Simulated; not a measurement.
# PbTiO3, a composed functional: a self-consistent calculation at fixed positions

Program: an electronic-structure code (development build), plane waves with its own PAW datasets. The cell matches entry 9011191 of the Crystallography Open Database, at 1.045 times its volume per atom.

## Input

Lengths are in Å, energies in eV and positions fractional. Keys for the starting density, mixing and convergence are left out.

```yaml
crystal:
  lattice:
    - [3.95656827, 0.0, 0.0]
    - [0.0, 3.95656827, 0.0]
    - [0.0, 0.0, 4.22852526]
  atoms:
    - { symbol: Pb, position: [0.0, 0.0, 0.0] }
    - { symbol: Ti, position: [0.5, 0.5, 0.541], spin: 1.0 }
    - { symbol: O, position: [0.5, 0.5, 0.1148] }
    - { symbol: O, position: [0.5, 0.0, 0.6208] }
    - { symbol: O, position: [0.0, 0.5, 0.6208] }
kpoints:
  mp_grid: { grid: [3, 3, 3], shift: [0, 0, 0] }
magnetization:
  spin_polarized: true
scf:
  occupations: { method: cold, width: 0.1003 }
hamiltonian:
  pseudopotentials: { kind: paw }
  xc:
    exchange: pbe
    correlation: pbe
    exx: { coeff: 0.286, omega: 0.273 }
basis:
  ecutwfc: 420
```

## Result

The hybrid ran on the mesh above. Its free energy and density were then corrected to a 5×5×4 mesh, by adding the change that a PBE run showed between the two meshes.

- Free energy: -16115.1401 eV per cell, -3223.0280 eV per atom (its zero depends on the PAW datasets)
- Valence electrons: 44
- k-points at the start of the run: 6
- Spin: collinear, with every site's spin moment under 0.01 μB

Electrons near each atom are the smooth valence density's integral over a sphere (radii in Å: Pb 1.40, Ti 1.40, O 0.95). The spheres may overlap, only waves up to 11 Å⁻¹ are summed, and the values aren't ionic charges.

| Atom | Electrons |
|---|---|
| Pb 1 | 11.78 |
| Ti 2 | 11.67 |
| O 3 | 5.71 |
| O 4 | 5.73 |
| O 5 | 5.73 |

Long-wave Fourier components of the smooth valence density, as its integral over the cell times exp(-iG·r), in electrons:

| h k l | d, Å | Re | Im |
|---|---|---|---|
| 0 0 1 | 4.229 | -2.46 | 5.95 |
| 0 1 0 | 3.957 | -4.29 | 0.00 |
| 1 0 0 | 3.957 | -4.29 | 0.00 |
| 0 1 1 | 2.889 | 10.5 | 1.17 |
| 0 1 -1 | 2.889 | 10.5 | -1.17 |
| 1 0 1 | 2.889 | 10.5 | 1.17 |
| 1 0 -1 | 2.889 | 10.5 | -1.17 |
| 1 1 0 | 2.798 | 9.26 | 0.00 |
| 1 -1 0 | 2.798 | 9.26 | 0.00 |
| 1 1 1 | 2.333 | 8.15 | -6.12 |
| 1 1 -1 | 2.333 | 8.15 | 6.12 |
| 1 -1 1 | 2.333 | 8.15 | -6.12 |
| 1 -1 -1 | 2.333 | 8.15 | 6.12 |
| 0 0 2 | 2.114 | 9.86 | -12.3 |

This state isn't known to be the ground state.
